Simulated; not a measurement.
# AgFeS2, PBE0: a self-consistent calculation at fixed positions

Program: an electronic-structure code (development build), plane waves with its own PAW datasets. The cell is a known structure type with other elements put in, at an estimated volume. It was generated, and needn't be a real material.

## Input

Lengths are in Å, energies in eV and positions fractional. Keys for the starting density, mixing and convergence are left out.

```yaml
crystal:
  lattice:
    - [1.73855809, 3.01126875, 0.0]
    - [-1.73855809, 3.01126875, 0.0]
    - [-1.73855809, 1.00375325, 6.78266075]
  atoms:
    - { symbol: Ag, position: [0.1527, 0.6946, 0.4581] }
    - { symbol: Fe, position: [0.0, 0.0, 0.0], spin: 4.0 }
    - { symbol: S, position: [0.2703, 0.4594, 0.8109] }
    - { symbol: S, position: [0.7324, 0.5352, 0.1972] }
kpoints:
  mp_grid: { grid: [6, 6, 3], shift: [0, 0, 0] }
magnetization:
  spin_polarized: true
scf:
  occupations: { method: methfessel_paxton, width: 0.2262 }
hamiltonian:
  pseudopotentials: { kind: paw }
  xc: pbe0
basis:
  ecutwfc: 420
```

## Result

- Free energy: -13879.1754 eV per cell, -3469.7939 eV per atom (its zero depends on the PAW datasets)
- Energy extrapolated to zero smearing: -13879.1754 eV per cell
- Valence electrons: 47
- k-points at the start of the run: 34
- Spin: collinear
- Total spin moment of the cell: about 5.0 μB

Electrons near each atom are the smooth valence density's integral over a sphere (radii in Å: Ag 1.40, Fe 1.40, S 1.32). The spheres may overlap, only waves up to 11 Å⁻¹ are summed, and the values aren't ionic charges. The spin moments are the program's own, from other spheres that don't overlap.

| Atom | Electrons | Spin moment, μB |
|---|---|---|
| Ag 1 | 18.05 | 0.07 |
| Fe 2 | 15.39 | 3.93 |
| S 3 | 5.53 | 0.31 |
| S 4 | 5.52 | 0.28 |

Long-wave Fourier components of the smooth valence density, as the integral over the cell of the density times exp(-iG·r), in electrons:

| h k l | d, Å | Re | Im |
|---|---|---|---|
| 0 0 1 | 6.783 | 1.50 | -4.57 |
| 0 0 2 | 3.391 | 19.0 | 7.13 |
| 0 1 1 | 2.979 | 17.8 | -10.3 |
| 1 0 0 | 2.979 | 17.8 | -10.3 |
| 1 1 0 | 2.979 | 17.8 | 10.3 |
| 0 1 0 | 2.888 | 1.95 | 11.5 |
| 1 0 -1 | 2.888 | 1.95 | 11.5 |
| 1 1 1 | 2.888 | 1.95 | -11.5 |
| 0 1 2 | 2.591 | 5.06 | 7.11 |
| 1 0 1 | 2.591 | 5.06 | 7.11 |
| 1 1 -1 | 2.591 | 5.06 | -7.11 |
| 0 1 -1 | 2.421 | 8.78 | -10.6 |
| 1 0 -2 | 2.421 | 8.78 | -10.6 |
| 1 1 2 | 2.421 | 8.78 | 10.6 |

This state isn't known to be the ground state. A hybrid can settle in a wrong state on a partly filled d or f shell, so these values are doubtful.
